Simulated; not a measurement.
# Sc4Au4Si4, r2SCAN: a self-consistent calculation at fixed positions

Program: an electronic-structure code (development build), plane waves with its own PAW datasets. The cell is strained, with displaced atoms. It was generated, and needn't be a real material.

## Input

Lengths are in Å, energies in eV and positions fractional. Keys for the starting density, mixing and convergence are left out.

```yaml
crystal:
  lattice:
    - [6.368944, 3.519068, -0.161635]
    - [-2.002055, 3.309618, -0.048251]
    - [-0.091566, -0.142855, 7.000544]
  atoms:
    - { symbol: Sc, position: [0.040753, 0.993366, 0.49449] }
    - { symbol: Sc, position: [0.536538, 0.514107, 0.50908] }
    - { symbol: Au, position: [0.338181, 0.057131, 0.199075] }
    - { symbol: Au, position: [0.830651, 0.520469, 0.221275] }
    - { symbol: Au, position: [0.329701, 0.019136, 0.819358] }
    - { symbol: Au, position: [0.813408, 0.424568, 0.759302] }
    - { symbol: Sc, position: [0.987568, 0.955369, 0.014463] }
    - { symbol: Sc, position: [0.523062, 0.545393, 0.973376] }
    - { symbol: Si, position: [0.148913, 0.569186, 0.287178] }
    - { symbol: Si, position: [0.678457, 0.953025, 0.297861] }
    - { symbol: Si, position: [0.195971, 0.523262, 0.711127] }
    - { symbol: Si, position: [0.676609, 0.948757, 0.71555] }
kpoints:
  mp_grid: { grid: [3, 5, 3], shift: [0.5, 0.0, 0.5] }
magnetization:
  spin_polarized: false
scf:
  occupations: { method: fermi_dirac, width: 0.0603 }
  lower_state_search: "off"
hamiltonian:
  pseudopotentials: { kind: paw }
  xc: r2scan
basis:
  ecutwfc: 500
```

## Result

- Free energy: -63776.2399 eV per cell, -5314.6867 eV per atom (its zero depends on the PAW datasets)
- Energy extrapolated to zero smearing: -63776.2191 eV per cell
- Valence electrons: 136
- k-points at the start of the run: 23
- Spin: not polarised

Electrons near each atom are the smooth valence density's integral over a sphere (radii in Å: Sc 1.40, Au 1.40, Si 1.40). The spheres may overlap, only waves up to 11 Å⁻¹ are summed, and the values aren't ionic charges.

| Atom | Electrons |
|---|---|
| Sc 1 | 9.79 |
| Sc 2 | 9.84 |
| Au 3 | 18.22 |
| Au 4 | 18.55 |
| Au 5 | 18.47 |
| Au 6 | 18.50 |
| Sc 7 | 9.70 |
| Sc 8 | 9.84 |
| Si 9 | 3.90 |
| Si 10 | 4.11 |
| Si 11 | 3.90 |
| Si 12 | 4.50 |

Long-wave Fourier components of the smooth valence density, as the integral over the cell of the density times exp(-iG·r), in electrons:

| h k l | d, Å | Re | Im |
|---|---|---|---|
| 1 0 0 | 7.266 | -2.18 | 3.24 |
| 0 0 1 | 6.994 | 13.5 | 0.51 |
| 1 0 -1 | 5.154 | -2.72 | -0.59 |
| 1 0 1 | 4.930 | -5.09 | -8.80 |
| 0 1 0 | 3.864 | 0.74 | -3.70 |
| 2 0 0 | 3.633 | -6.72 | 31.4 |
| 0 0 2 | 3.497 | -22.0 | 0.02 |
| 1 -1 0 | 3.470 | 2.88 | -44.1 |
| 0 1 -1 | 3.418 | 1.39 | 1.54 |
| 1 1 0 | 3.357 | -0.80 | -40.6 |
| 0 1 1 | 3.347 | 10.9 | -0.85 |
| 2 0 -1 | 3.284 | -7.24 | 20.4 |
| 1 0 -2 | 3.207 | -5.45 | -0.41 |
| 2 0 1 | 3.167 | -1.74 | 13.7 |

This state isn't known to be the ground state.
